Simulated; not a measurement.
# Mg2Mo2N4, r2SCANh: a self-consistent calculation at fixed positions

Program: an electronic-structure code (development build), plane waves with its own PAW datasets. The cell is strained, with displaced atoms. It was generated, and needn't be a real material.

## Input

Lengths are in Å, energies in eV and positions fractional. Keys for the starting density, mixing and convergence are left out.

```yaml
crystal:
  lattice:
    - [2.903109, -0.046838, -0.005771]
    - [-1.492113, 2.530284, 0.040749]
    - [-0.020916, 0.158466, 10.688179]
  atoms:
    - { symbol: Mg, position: [0.004173, 0.029528, 0.007102] }
    - { symbol: Mg, position: [0.969873, 0.952184, 0.484635] }
    - { symbol: Mo, position: [0.360379, 0.653522, 0.775365] }
    - { symbol: Mo, position: [0.65384, 0.270801, 0.239337] }
    - { symbol: "N", position: [0.291715, 0.688773, 0.125682] }
    - { symbol: "N", position: [0.666297, 0.406493, 0.646583] }
    - { symbol: "N", position: [0.316613, 0.645283, 0.366503] }
    - { symbol: "N", position: [0.70422, 0.395277, 0.873879] }
kpoints:
  mp_grid: { grid: [5, 5, 1], shift: [0, 0, 0] }
magnetization:
  spin_polarized: false
scf:
  occupations: { method: fermi_dirac }
hamiltonian:
  pseudopotentials: { kind: paw }
  xc: r2scanh
basis:
  ecutwfc: 500
```

## Result

The hybrid ran on the mesh above. Its free energy and density were then corrected to a 7×7×2 mesh, by adding the change that an r2SCAN run showed between the two meshes.

- Free energy: -15330.9794 eV per cell, -1916.3724 eV per atom (its zero depends on the PAW datasets)
- Valence electrons: 68
- k-points at the start of the run: 13
- Spin: not polarised

Electrons near each atom are the smooth valence density's integral over a sphere (radii in Å: Mg 1.40, Mo 1.40, N 1.02). The spheres may overlap, only waves up to 11 Å⁻¹ are summed, and the values aren't ionic charges.

| Atom | Electrons |
|---|---|
| Mg 1 | 9.85 |
| Mg 2 | 9.53 |
| Mo 3 | 13.63 |
| Mo 4 | 13.39 |
| N 5 | 5.24 |
| N 6 | 4.93 |
| N 7 | 5.09 |
| N 8 | 5.35 |

Long-wave Fourier components of the smooth valence density, as the integral over the cell of the density times exp(-iG·r), in electrons:

| h k l | d, Å | Re | Im |
|---|---|---|---|
| 0 0 1 | 10.684 | 3.66 | -1.18 |
| 0 0 2 | 5.342 | -6.53 | 3.03 |
| 0 0 3 | 3.562 | -4.37 | -3.22 |
| 0 0 4 | 2.671 | 12.7 | 0.05 |
| 1 -1 0 | 2.547 | 1.65 | 0.82 |
| 0 1 0 | 2.505 | 0.73 | 1.39 |
| 1 -1 -1 | 2.488 | 0.62 | -2.02 |
| 1 0 0 | 2.477 | 1.39 | 1.18 |
| 1 -1 1 | 2.468 | -4.53 | 5.50 |
| 0 1 1 | 2.455 | -4.78 | -7.59 |
| 0 1 -1 | 2.423 | 4.41 | 2.22 |
| 1 0 1 | 2.419 | 1.60 | -3.15 |
| 1 0 -1 | 2.406 | -1.90 | 0.08 |
| 1 -1 -2 | 2.315 | 20.6 | -1.42 |

This state isn't known to be the ground state.
